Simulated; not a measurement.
# Br6Sc2, a composed functional: a self-consistent calculation at fixed positions

Program: an electronic-structure code (development build), plane waves with its own PAW datasets. The cell is a crystal's, with a point defect. It was generated, and needn't be a real material.

## Input

Lengths are in Å, energies in eV and positions fractional. Keys for the starting density, mixing and convergence are left out.

```yaml
crystal:
  lattice:
    - [3.898426, 6.766803, 0.114276]
    - [-3.811228, 6.716459, -0.014642]
    - [0.072088, 0.032166, 4.230371]
  atoms:
    - { symbol: Br, position: [0.685729, 0.651742, 0.259707] }
    - { symbol: Sc, position: [0.333662, 0.336367, 0.735205] }
    - { symbol: Br, position: [0.299898, 0.083677, 0.247728] }
    - { symbol: Br, position: [0.910372, 0.390428, 0.779732] }
    - { symbol: Br, position: [0.637464, 0.287024, 0.263895] }
    - { symbol: Br, position: [0.691336, 0.926532, 0.75558] }
    - { symbol: Sc, position: [0.064202, 0.629924, 0.254441] }
    - { symbol: Br, position: [0.403298, 0.692545, 0.777597] }
kpoints:
  mp_grid: { grid: [3, 3, 4], shift: [0.5, 0.5, 0.5] }
magnetization:
  spin_polarized: false
scf:
  occupations: { method: fermi_dirac }
  lower_state_search: "off"
hamiltonian:
  pseudopotentials: { kind: paw }
  xc:
    exchange: { pbe: { weight: 1.0, kappa: 0.478, mu: 0.1022 } }
    correlation: pbe
basis:
  ecutwfc: 420
```

## Result

- Free energy: -20495.8961 eV per cell, -2561.9870 eV per atom (its zero depends on the PAW datasets)
- Energy extrapolated to zero smearing: -20495.7495 eV per cell
- Valence electrons: 64
- k-points at the start of the run: 18
- Spin: not polarised

Electrons near each atom are the smooth valence density's integral over a sphere (radii in Å: Br 1.40, Sc 1.40). The spheres may overlap, only waves up to 11 Å⁻¹ are summed, and the values aren't ionic charges.

| Atom | Electrons |
|---|---|
| Br 1 | 5.97 |
| Sc 2 | 9.30 |
| Br 3 | 5.96 |
| Br 4 | 5.94 |
| Br 5 | 5.96 |
| Br 6 | 5.97 |
| Sc 7 | 9.20 |
| Br 8 | 5.94 |

Long-wave Fourier components of the smooth valence density, as its integral over the cell times exp(-iG·r), in electrons:

| h k l | d, Å | Re | Im |
|---|---|---|---|
| 1 1 0 | 6.741 | -11.3 | 5.94 |
| 1 0 0 | 6.727 | -6.06 | -2.35 |
| 0 1 0 | 6.654 | -12.3 | -0.86 |
| 0 0 1 | 4.228 | 0.17 | 0.00 |
| 2 1 0 | 3.903 | 1.58 | 3.97 |
| 1 2 0 | 3.861 | 0.73 | -2.72 |
| 1 -1 0 | 3.853 | -1.57 | -2.30 |
| 1 0 1 | 3.640 | 3.24 | -5.93 |
| 1 1 1 | 3.606 | -0.13 | -2.03 |
| 0 1 -1 | 3.604 | -5.66 | 0.59 |
| 1 1 -1 | 3.558 | 0.92 | -1.37 |
| 0 1 1 | 3.534 | 5.87 | 0.97 |
| 1 0 -1 | 3.522 | -2.27 | 6.37 |
| 2 2 0 | 3.370 | -9.07 | -5.63 |

This state isn't known to be the ground state.
